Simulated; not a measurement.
# AsGa2Si2, r2SCAN with spin-orbit coupling: a self-consistent calculation at fixed positions

Program: an electronic-structure code (development build), plane waves with its own PAW datasets. The cell is a known structure type with other elements put in, at an estimated volume. It was generated, and needn't be a real material.

## Input

Lengths are in Å, energies in eV and positions fractional. Keys for the starting density, mixing and convergence are left out.

```yaml
crystal:
  lattice:
    - [2.065306, 3.577215, 0.0]
    - [-2.065306, 3.577215, 0.0]
    - [0.0, 0.0, 6.511835]
  atoms:
    - { symbol: As, position: [0.0, 0.0, 0.0] }
    - { symbol: Ga, position: [0.3333, 0.3334, 0.6442] }
    - { symbol: Ga, position: [0.6667, 0.6666, 0.3558] }
    - { symbol: Si, position: [0.3333, 0.3334, 0.2602] }
    - { symbol: Si, position: [0.6667, 0.6666, 0.7398] }
kpoints:
  mp_grid: { grid: [5, 5, 3], shift: [0.0, 0.0, 0.0] }
magnetization:
  noncollinear: true
  spin_orbit: true
scf:
  occupations: { method: fermi_dirac }
hamiltonian:
  pseudopotentials: { kind: paw_fr }
  xc: r2scan
basis:
  ecutwfc: 500
```

## Result

- Free energy: -13712.8814 eV per cell, -2742.5763 eV per atom (its zero depends on the PAW datasets)
- Energy extrapolated to zero smearing: -13712.8433 eV per cell
- Valence electrons: 49
- k-points at the start of the run: 24
- Spin: spinor wavefunctions, with every site's spin moment under 0.01 μB

Electrons near each atom are the smooth valence density's integral over a sphere (radii in Å: As 1.40, Ga 1.40, Si 1.40). The spheres may overlap, only waves up to 11 Å⁻¹ are summed, and the values aren't ionic charges.

| Atom | Electrons |
|---|---|
| As 1 | 13.77 |
| Ga 2 | 12.22 |
| Ga 3 | 12.22 |
| Si 4 | 3.35 |
| Si 5 | 3.35 |

Long-wave Fourier components of the smooth valence density, as its integral over the cell times exp(-iG·r), in electrons:

| h k l | d, Å | Re | Im |
|---|---|---|---|
| 0 0 1 | 6.512 | -1.40 | 0.00 |
| 1 0 0 | 3.577 | -0.43 | 0.00 |
| 1 1 0 | 3.577 | -0.43 | 0.00 |
| 0 1 0 | 3.577 | -0.44 | 0.00 |
| 0 0 2 | 3.256 | 3.38 | 0.00 |
| 1 0 1 | 3.135 | 26.8 | 0.00 |
| 1 0 -1 | 3.135 | 5.54 | 0.00 |
| 1 1 1 | 3.135 | 5.54 | 0.00 |
| 1 1 -1 | 3.135 | 26.8 | 0.00 |
| 0 1 1 | 3.135 | 26.8 | 0.00 |
| 0 1 -1 | 3.135 | 5.55 | 0.00 |
| 1 0 2 | 2.408 | -2.43 | 0.00 |
| 1 0 -2 | 2.408 | 23.9 | 0.00 |
| 1 1 2 | 2.408 | 23.9 | 0.00 |

This state isn't known to be the ground state.
